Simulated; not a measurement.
# Fe2O2, PBEsol: a self-consistent calculation at fixed positions

Program: an electronic-structure code (development build), plane waves with its own PAW datasets. The cell is a known structure type with other elements put in, at an estimated volume. It was generated, and needn't be a real material.

## Input

Lengths are in Å, energies in eV and positions fractional. Keys for the starting density, mixing and convergence are left out.

```yaml
crystal:
  lattice:
    - [4.44433999, 2.22217, 2.22217]
    - [2.22217, 4.44433999, 2.22217]
    - [2.22217, 2.22217, 4.44433999]
  atoms:
    - { symbol: Fe, position: [0.0, 0.0, 0.0], spin: 4.0 }
    - { symbol: Fe, position: [0.5, 0.5, 0.5], spin: 4.0 }
    - { symbol: O, position: [0.25, 0.25, 0.25] }
    - { symbol: O, position: [0.75, 0.75, 0.75] }
kpoints:
  mp_grid: { grid: [7, 7, 7], shift: [0.0, 0.0, 0.0] }
magnetization:
  spin_polarized: true
scf:
  occupations: { method: fermi_dirac, width: 0.0137 }
hamiltonian:
  pseudopotentials: { kind: paw }
  xc: pbesol
basis:
  ecutwfc: 420
```

## Result

- Free energy: -10017.2648 eV per cell, -2504.3162 eV per atom (its zero depends on the PAW datasets)
- Energy extrapolated to zero smearing: -10017.2636 eV per cell
- Valence electrons: 44
- k-points at the start of the run: 44
- Spin: collinear
- Total spin moment of the cell: about 8.0 μB

Electrons near each atom are the smooth valence density's integral over a sphere (radii in Å: Fe 1.40, O 0.95). The spheres may overlap, only waves up to 11 Å⁻¹ are summed, and the values aren't ionic charges. The spin moments are the program's own, from other spheres that don't overlap.

| Atom | Electrons | Spin moment, μB |
|---|---|---|
| Fe 1 | 15.25 | 3.49 |
| Fe 2 | 15.25 | 3.49 |
| O 3 | 5.60 | 0.31 |
| O 4 | 5.60 | 0.31 |

Long-wave Fourier components of the smooth valence density, as its integral over the cell times exp(-iG·r), in electrons:

| h k l | d, Å | Re | Im |
|---|---|---|---|
| 2 2 2 | 2.566 | 12.7 | 0.00 |
| 0 1 1 | 2.566 | 12.7 | 0.00 |
| 1 0 1 | 2.566 | 12.7 | 0.00 |
| 1 1 0 | 2.566 | 12.7 | 0.00 |
| 2 1 1 | 2.222 | 25.3 | 0.00 |
| 1 1 2 | 2.222 | 25.3 | 0.00 |
| 1 2 1 | 2.222 | 25.3 | 0.00 |
| 2 3 3 | 1.571 | 16.7 | 0.00 |
| 3 2 3 | 1.571 | 16.7 | 0.00 |
| 3 3 2 | 1.571 | 16.7 | 0.00 |
| 0 1 -1 | 1.571 | 16.7 | 0.00 |
| 1 0 -1 | 1.571 | 16.7 | 0.00 |
| 1 -1 0 | 1.571 | 16.7 | 0.00 |
| 3 3 4 | 1.340 | 7.37 | 0.00 |

This state isn't known to be the ground state.
